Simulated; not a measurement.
# La4Te2, PBE: a self-consistent calculation at fixed positions

Program: an electronic-structure code (development build), plane waves with its own PAW datasets. The cell is a known structure type with other elements put in, then strained and with its atoms displaced. It was generated, and needn't be a real material.

## Input

Lengths are in Å, energies in eV and positions fractional. Keys for the starting density, mixing and convergence are left out.

```yaml
crystal:
  lattice:
    - [2.784156, 4.781211, 0.014582]
    - [-2.755777, 4.764827, 0.014658]
    - [-9.5e-05, 0.021096, 6.951503]
  atoms:
    - { symbol: La, position: [0.316168, 0.324616, 0.733528] }
    - { symbol: La, position: [0.66385, 0.692275, 0.308767] }
    - { symbol: Te, position: [0.402253, 0.280511, 0.312904] }
    - { symbol: Te, position: [0.604116, 0.679688, 0.747692] }
    - { symbol: La, position: [0.009053, 0.990105, 0.019506] }
    - { symbol: La, position: [0.984708, 0.974818, 0.552134] }
kpoints:
  mp_grid: { grid: [4, 4, 3], shift: [0.0, 0.0, 0.0] }
magnetization:
  spin_polarized: false
scf:
  occupations: { method: fermi_dirac }
  lower_state_search: "off"
hamiltonian:
  pseudopotentials: { kind: paw }
  xc: pbe
basis:
  ecutwfc: 420
```

## Result

- Free energy: -38964.0580 eV per cell, -6494.0097 eV per atom (its zero depends on the PAW datasets)
- Energy extrapolated to zero smearing: -38963.9477 eV per cell
- Valence electrons: 76
- k-points at the start of the run: 26
- Spin: not polarised

Electrons near each atom are the smooth valence density's integral over a sphere (radii in Å: La 1.40, Te 1.40). The spheres may overlap, only waves up to 11 Å⁻¹ are summed, and the values aren't ionic charges.

| Atom | Electrons |
|---|---|
| La 1 | 8.42 |
| La 2 | 8.41 |
| Te 3 | 14.28 |
| Te 4 | 14.23 |
| La 5 | 8.31 |
| La 6 | 8.43 |

Long-wave Fourier components of the smooth valence density, as its integral over the cell times exp(-iG·r), in electrons:

| h k l | d, Å | Re | Im |
|---|---|---|---|
| 0 0 1 | 6.951 | -9.53 | 3.48 |
| 1 0 0 | 4.804 | -12.8 | 0.27 |
| 0 1 0 | 4.779 | 0.64 | 0.91 |
| 1 1 0 | 4.773 | -2.76 | 0.96 |
| 1 0 1 | 3.958 | 2.19 | 1.53 |
| 1 0 -1 | 3.946 | 8.62 | -0.94 |
| 1 1 1 | 3.946 | 15.6 | -1.31 |
| 0 1 1 | 3.944 | -8.40 | -0.21 |
| 0 1 -1 | 3.933 | 12.9 | 4.63 |
| 1 1 -1 | 3.924 | -7.59 | -6.83 |
| 0 0 2 | 3.476 | -18.0 | 5.39 |
| 1 0 2 | 2.820 | 22.2 | -9.59 |
| 1 1 2 | 2.818 | 11.3 | -3.44 |
| 0 1 2 | 2.815 | 17.4 | -5.08 |

This state isn't known to be the ground state.
